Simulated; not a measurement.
# Be8Si2, r2SCAN: a self-consistent calculation at fixed positions

Program: an electronic-structure code (development build), plane waves with its own PAW datasets. The cell is a crystal's, with a point defect. It was generated, and needn't be a real material.

## Input

Lengths are in Å, energies in eV and positions fractional. Keys for the starting density, mixing and convergence are left out.

```yaml
crystal:
  lattice:
    - [3.653438, -0.065538, 0.081306]
    - [-0.065538, 3.476567, 0.00309]
    - [0.170141, 0.006466, 7.237064]
  atoms:
    - { symbol: Be, position: [0.004244, 0.038043, 0.995103] }
    - { symbol: Be, position: [0.516727, 0.534663, 0.99179] }
    - { symbol: Si, position: [0.960737, 0.489026, 0.499789] }
    - { symbol: Be, position: [0.466815, 0.953317, 0.510389] }
    - { symbol: Be, position: [0.042298, 0.528096, 0.17878] }
    - { symbol: Si, position: [0.51314, 0.961576, 0.847049] }
    - { symbol: Be, position: [0.958917, 0.92241, 0.288373] }
    - { symbol: Be, position: [0.446605, 0.524501, 0.315968] }
    - { symbol: Be, position: [0.434695, 0.437971, 0.687965] }
    - { symbol: Be, position: [0.962572, 0.952425, 0.696992] }
kpoints:
  mp_grid: { grid: [5, 5, 3], shift: [0.5, 0.0, 0.5] }
magnetization:
  spin_polarized: false
scf:
  occupations: { method: fermi_dirac }
  lower_state_search: "off"
hamiltonian:
  pseudopotentials: { kind: paw }
  xc: r2scan
basis:
  ecutwfc: 500
```

## Result

- Free energy: -2017.4621 eV per cell, -201.7462 eV per atom (its zero depends on the PAW datasets)
- Energy extrapolated to zero smearing: -2017.4276 eV per cell
- Valence electrons: 24
- k-points at the start of the run: 38
- Spin: not polarised

Electrons near each atom are the smooth valence density's integral over a sphere (radii in Å: Be 1.31, Si 1.40). The spheres may overlap, only waves up to 11 Å⁻¹ are summed, and the values aren't ionic charges.

| Atom | Electrons |
|---|---|
| Be 1 | 2.36 |
| Be 2 | 2.49 |
| Si 3 | 3.96 |
| Be 4 | 2.39 |
| Be 5 | 2.76 |
| Si 6 | 4.43 |
| Be 7 | 2.51 |
| Be 8 | 2.44 |
| Be 9 | 2.65 |
| Be 10 | 2.68 |

Long-wave Fourier components of the smooth valence density, as its integral over the cell times exp(-iG·r), in electrons:

| h k l | d, Å | Re | Im |
|---|---|---|---|
| 0 0 1 | 7.231 | -1.16 | 1.34 |
| 1 0 0 | 3.649 | 0.02 | -0.06 |
| 0 0 2 | 3.616 | 0.35 | 0.73 |
| 0 1 0 | 3.475 | -0.15 | 1.24 |
| 1 0 1 | 3.319 | -1.25 | -2.05 |
| 1 0 -1 | 3.199 | -0.58 | 1.82 |
| 0 1 1 | 3.136 | 1.53 | 1.80 |
| 0 1 -1 | 3.128 | 0.73 | -1.74 |
| 1 0 2 | 2.629 | -0.14 | -0.95 |
| 1 -1 0 | 2.564 | 0.20 | 0.43 |
| 1 0 -2 | 2.511 | 0.21 | 1.11 |
| 0 1 2 | 2.509 | -0.57 | 0.43 |
| 0 1 -2 | 2.502 | 0.05 | -0.82 |
| 1 1 0 | 2.471 | 0.01 | 0.37 |

This state isn't known to be the ground state.
